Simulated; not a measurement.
# N8Yb2As2, r2SCAN: a self-consistent calculation at fixed positions

Program: an electronic-structure code (development build), plane waves with its own PAW datasets. The cell is a known structure type with other elements put in, at an estimated volume. It was generated, and needn't be a real material.

## Input

Lengths are in Å, energies in eV and positions fractional. Keys for the starting density, mixing and convergence are left out.

```yaml
crystal:
  lattice:
    - [-3.539359, 3.539359, 3.10429]
    - [3.539359, -3.539359, 3.10429]
    - [3.539359, 3.539359, -3.10429]
  atoms:
    - { symbol: "N", position: [0.7228, 0.7836, 0.9392] }
    - { symbol: "N", position: [0.7836, 0.3444, 0.0608] }
    - { symbol: "N", position: [0.3444, 0.7836, 0.5608] }
    - { symbol: "N", position: [0.7836, 0.7228, 0.4392] }
    - { symbol: "N", position: [0.2772, 0.2164, 0.0608] }
    - { symbol: "N", position: [0.2164, 0.2772, 0.5608] }
    - { symbol: "N", position: [0.6556, 0.2164, 0.4392] }
    - { symbol: "N", position: [0.2164, 0.6556, 0.9392] }
    - { symbol: Yb, position: [0.875, 0.125, 0.75] }
    - { symbol: Yb, position: [0.125, 0.875, 0.25] }
    - { symbol: As, position: [0.625, 0.375, 0.25] }
    - { symbol: As, position: [0.375, 0.625, 0.75] }
kpoints:
  mp_grid: { grid: [4, 4, 4], shift: [0.0, 0.0, 0.0] }
magnetization:
  spin_polarized: false
scf:
  occupations: { method: cold, width: 0.0235 }
  lower_state_search: standard
hamiltonian:
  pseudopotentials: { kind: paw }
  xc: r2scan
basis:
  ecutwfc: 500
```

## Result

- Free energy: -40407.2929 eV per cell, -3367.2744 eV per atom (its zero depends on the PAW datasets)
- Energy extrapolated to zero smearing: -40407.2934 eV per cell
- Valence electrons: 118
- k-points at the start of the run: 13
- Spin: not polarised

Electrons near each atom are the smooth valence density's integral over a sphere (radii in Å: N 1.02, Yb 1.40, As 1.40). The spheres may overlap, only waves up to 11 Å⁻¹ are summed, and the values aren't ionic charges.

| Atom | Electrons |
|---|---|
| N 1 | 4.92 |
| N 2 | 4.92 |
| N 3 | 4.92 |
| N 4 | 4.92 |
| N 5 | 4.92 |
| N 6 | 4.92 |
| N 7 | 4.92 |
| N 8 | 4.92 |
| Yb 9 | 22.14 |
| Yb 10 | 22.14 |
| As 11 | 17.16 |
| As 12 | 17.16 |

Long-wave Fourier components of the smooth valence density, as its integral over the cell times exp(-iG·r), in electrons:

| h k l | d, Å | Re | Im |
|---|---|---|---|
| 1 0 -1 | 4.668 | 8.26 | 0.00 |
| 0 1 0 | 4.668 | 8.26 | 0.00 |
| 0 1 -1 | 4.668 | -8.26 | 0.00 |
| 1 0 0 | 4.668 | 8.26 | 0.00 |
| 1 -1 -1 | 3.539 | 61.4 | 0.00 |
| 1 -1 1 | 3.539 | -61.4 | 0.00 |
| 2 -1 -1 | 2.820 | 2.11 | 0.00 |
| 0 1 1 | 2.820 | 2.11 | 0.00 |
| 0 1 -2 | 2.820 | -2.11 | 0.00 |
| 1 0 1 | 2.820 | -2.11 | 0.00 |
| 1 0 -2 | 2.820 | -2.11 | 0.00 |
| 1 -2 0 | 2.820 | -2.11 | 0.00 |
| 1 -2 1 | 2.820 | -2.11 | 0.00 |
| 2 -1 0 | 2.820 | -2.11 | 0.00 |

This state isn't known to be the ground state.
